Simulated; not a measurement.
# Sn4Se4, PBE: a self-consistent calculation at fixed positions

Program: an electronic-structure code (development build), plane waves with its own PAW datasets. The cell is a known structure type with other elements put in, then strained and with its atoms displaced. It was generated, and needn't be a real material.

## Input

Lengths are in Å, energies in eV and positions fractional. Keys for the starting density, mixing and convergence are left out.

```yaml
crystal:
  lattice:
    - [11.870727, 0.115423, -0.208575]
    - [0.041295, 4.25869, -0.112901]
    - [-0.07816, -0.118253, 4.390637]
  atoms:
    - { symbol: Sn, position: [0.145138, 0.284696, 0.089915] }
    - { symbol: Sn, position: [0.39719, 0.656087, 0.58621] }
    - { symbol: Sn, position: [0.619952, 0.296257, 0.439909] }
    - { symbol: Sn, position: [0.854828, 0.832548, 0.910729] }
    - { symbol: Se, position: [0.8629, 0.192144, 0.395471] }
    - { symbol: Se, position: [0.66729, 0.693702, 0.918839] }
    - { symbol: Se, position: [0.358096, 0.249012, 0.028106] }
    - { symbol: Se, position: [0.143267, 0.69311, 0.612983] }
kpoints:
  mp_grid: { grid: [2, 4, 4], shift: [0.5, 0.0, 0.0] }
magnetization:
  spin_polarized: false
scf:
  occupations: { method: cold, width: 0.0722 }
  lower_state_search: "off"
hamiltonian:
  pseudopotentials: { kind: paw }
  xc: pbe
basis:
  ecutwfc: 420
```

## Result

- Free energy: -45974.6514 eV per cell, -5746.8314 eV per atom (its zero depends on the PAW datasets)
- Energy extrapolated to zero smearing: -45974.6505 eV per cell
- Valence electrons: 120
- k-points at the start of the run: 16
- Spin: not polarised

Electrons near each atom are the smooth valence density's integral over a sphere (radii in Å: Sn 1.40, Se 1.40). The spheres may overlap, only waves up to 11 Å⁻¹ are summed, and the values aren't ionic charges.

| Atom | Electrons |
|---|---|
| Sn 1 | 12.14 |
| Sn 2 | 12.05 |
| Sn 3 | 12.06 |
| Sn 4 | 12.36 |
| Se 5 | 14.99 |
| Se 6 | 15.21 |
| Se 7 | 15.06 |
| Se 8 | 14.92 |

Long-wave Fourier components of the smooth valence density, as its integral over the cell times exp(-iG·r), in electrons:

| h k l | d, Å | Re | Im |
|---|---|---|---|
| 1 0 0 | 11.864 | -1.69 | 2.10 |
| 2 0 0 | 5.932 | -17.5 | 1.46 |
| 0 0 1 | 4.384 | 3.04 | 6.17 |
| 0 1 0 | 4.254 | -10.1 | -3.12 |
| 1 0 -1 | 4.159 | -4.46 | 1.65 |
| 1 0 1 | 4.067 | 0.46 | -4.37 |
| 1 1 0 | 4.027 | 5.53 | 11.5 |
| 1 -1 0 | 3.981 | 15.4 | 8.48 |
| 3 0 0 | 3.955 | -6.60 | -6.14 |
| 2 0 -1 | 3.585 | -15.5 | 5.14 |
| 2 1 0 | 3.487 | 11.0 | 13.6 |
| 2 0 1 | 3.469 | -6.23 | 0.84 |
| 2 -1 0 | 3.428 | -10.6 | 17.8 |
| 0 1 -1 | 3.137 | 40.0 | 4.50 |

This state isn't known to be the ground state.
